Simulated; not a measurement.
# O8Lu2V2, a composed functional: a self-consistent calculation at fixed positions

Program: an electronic-structure code (development build), plane waves with its own PAW datasets. The cell matches entry 1527817 of the Crystallography Open Database, at 1.000 times its volume per atom.

## Input

Lengths are in Å, energies in eV and positions fractional. Keys for the starting density, mixing and convergence are left out.

```yaml
crystal:
  lattice:
    - [-3.505, 3.505, 3.095]
    - [3.505, -3.505, 3.095]
    - [3.505, 3.505, -3.095]
  atoms:
    - { symbol: O, position: [0.54, 0.35, 0.19] }
    - { symbol: O, position: [0.1, 0.41, 0.31] }
    - { symbol: O, position: [0.16, 0.35, 0.81] }
    - { symbol: O, position: [0.1, 0.79, 0.69] }
    - { symbol: O, position: [0.21, 0.9, 0.31] }
    - { symbol: O, position: [0.65, 0.46, 0.81] }
    - { symbol: O, position: [0.59, 0.9, 0.69] }
    - { symbol: O, position: [0.65, 0.84, 0.19] }
    - { symbol: Lu, position: [0.0, 0.0, 0.0] }
    - { symbol: Lu, position: [0.75, 0.25, 0.5] }
    - { symbol: V, position: [0.5, 0.5, 0.0] }
    - { symbol: V, position: [0.25, 0.75, 0.5] }
kpoints:
  mp_grid: { grid: [4, 4, 4], shift: [0.0, 0.0, 0.0] }
magnetization:
  spin_polarized: false
scf:
  occupations: { method: gaussian, width: 0.2732 }
  lower_state_search: "off"
hamiltonian:
  pseudopotentials: { kind: paw }
  xc:
    exchange: { pbe: { weight: 1.0, kappa: 0.884, mu: 0.2499 } }
    correlation: { pbe: { weight: 1.0, beta: 0.0476 } }
basis:
  ecutwfc: 420
```

## Result

- Free energy: -40014.6060 eV per cell, -3334.5505 eV per atom (its zero depends on the PAW datasets)
- Energy extrapolated to zero smearing: -40014.6060 eV per cell
- Valence electrons: 124
- k-points at the start of the run: 13
- Spin: not polarised

Electrons near each atom are the smooth valence density's integral over a sphere (radii in Å: O 0.95, Lu 1.40, V 1.40). The spheres may overlap, only waves up to 11 Å⁻¹ are summed, and the values aren't ionic charges.

| Atom | Electrons |
|---|---|
| O 1 | 5.85 |
| O 2 | 5.85 |
| O 3 | 5.85 |
| O 4 | 5.85 |
| O 5 | 5.85 |
| O 6 | 5.85 |
| O 7 | 5.85 |
| O 8 | 5.85 |
| Lu 9 | 22.86 |
| Lu 10 | 22.86 |
| V 11 | 16.27 |
| V 12 | 16.27 |

Long-wave Fourier components of the smooth valence density, as its integral over the cell times exp(-iG·r), in electrons:

| h k l | d, Å | Re | Im |
|---|---|---|---|
| 0 1 0 | 4.640 | 7.18 | -7.18 |
| 0 1 -1 | 4.640 | 7.18 | 7.18 |
| 1 0 0 | 4.640 | 7.18 | 7.18 |
| 1 0 -1 | 4.640 | 7.18 | -7.18 |
| 1 -1 -1 | 3.505 | 60.4 | 0.00 |
| 1 -1 1 | 3.505 | 60.4 | 0.00 |
| 0 1 1 | 2.797 | 2.86 | 2.86 |
| 0 1 -2 | 2.797 | 2.86 | -2.86 |
| 1 0 1 | 2.797 | 2.86 | -2.86 |
| 1 0 -2 | 2.797 | 2.86 | 2.86 |
| 1 -2 0 | 2.797 | 2.86 | -2.86 |
| 1 -2 1 | 2.797 | 2.86 | 2.86 |
| 2 -1 0 | 2.797 | 2.86 | -2.86 |
| 2 -1 -1 | 2.797 | 2.86 | 2.86 |

This state isn't known to be the ground state.
